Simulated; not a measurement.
# YbB2, PBE with spin-orbit coupling: a self-consistent calculation at fixed positions

Program: an electronic-structure code (development build), plane waves with its own PAW datasets. The cell matches entry 1510855 of the Crystallography Open Database, at 0.972 times its volume per atom.

## Input

Lengths are in Å, energies in eV and positions fractional. Keys for the starting density, mixing and convergence are left out.

```yaml
crystal:
  lattice:
    - [3.21962, 0.0, 0.0]
    - [-1.60981, 2.78827037, 0.0]
    - [0.0, 0.0, 3.6962779]
  atoms:
    - { symbol: Yb, position: [0.0, 0.0, 0.0], spin: 1, spin_axis: [0.0, 0.0, 1.0] }
    - { symbol: B, position: [0.3333, 0.6667, 0.5] }
    - { symbol: B, position: [0.6666, 0.3333, 0.5] }
kpoints:
  mp_grid: { grid: [6, 6, 5], shift: [0.0, 0.0, 0.0] }
magnetization:
  noncollinear: true
  spin_orbit: true
scf:
  occupations: { method: fermi_dirac }
hamiltonian:
  pseudopotentials: { kind: paw_fr }
  xc: pbe
basis:
  ecutwfc: 420
```

## Result

- Free energy: -14124.1342 eV per cell, -4708.0447 eV per atom (its zero depends on the PAW datasets)
- Energy extrapolated to zero smearing: -14124.0542 eV per cell
- Valence electrons: 30
- k-points at the start of the run: 63
- Spin: spinor wavefunctions, with every site's spin moment under 0.01 μB

Electrons near each atom are the smooth valence density's integral over a sphere (radii in Å: Yb 1.40, B 1.15). The spheres may overlap, only waves up to 11 Å⁻¹ are summed, and the values aren't ionic charges.

| Atom | Electrons |
|---|---|
| Yb 1 | 22.36 |
| B 2 | 3.09 |
| B 3 | 3.09 |

Long-wave Fourier components of the smooth valence density, as its integral over the cell times exp(-iG·r), in electrons:

| h k l | d, Å | Re | Im |
|---|---|---|---|
| 0 0 1 | 3.696 | 14.6 | 0.00 |
| 1 0 0 | 2.788 | 14.4 | 0.00 |
| 1 -1 0 | 2.788 | 14.4 | 0.00 |
| 0 1 0 | 2.788 | 14.4 | 0.00 |
| 1 0 1 | 2.226 | 13.9 | 0.00 |
| 1 0 -1 | 2.226 | 13.9 | 0.00 |
| 1 -1 1 | 2.226 | 13.9 | 0.00 |
| 1 -1 -1 | 2.226 | 13.9 | 0.00 |
| 0 1 1 | 2.226 | 13.9 | 0.00 |
| 0 1 -1 | 2.226 | 13.9 | 0.00 |
| 0 0 2 | 1.848 | 11.3 | 0.00 |
| 2 -1 0 | 1.610 | 9.05 | 0.00 |
| 1 1 0 | 1.610 | 9.05 | 0.00 |
| 1 -2 0 | 1.610 | 9.05 | 0.00 |

This state isn't known to be the ground state.
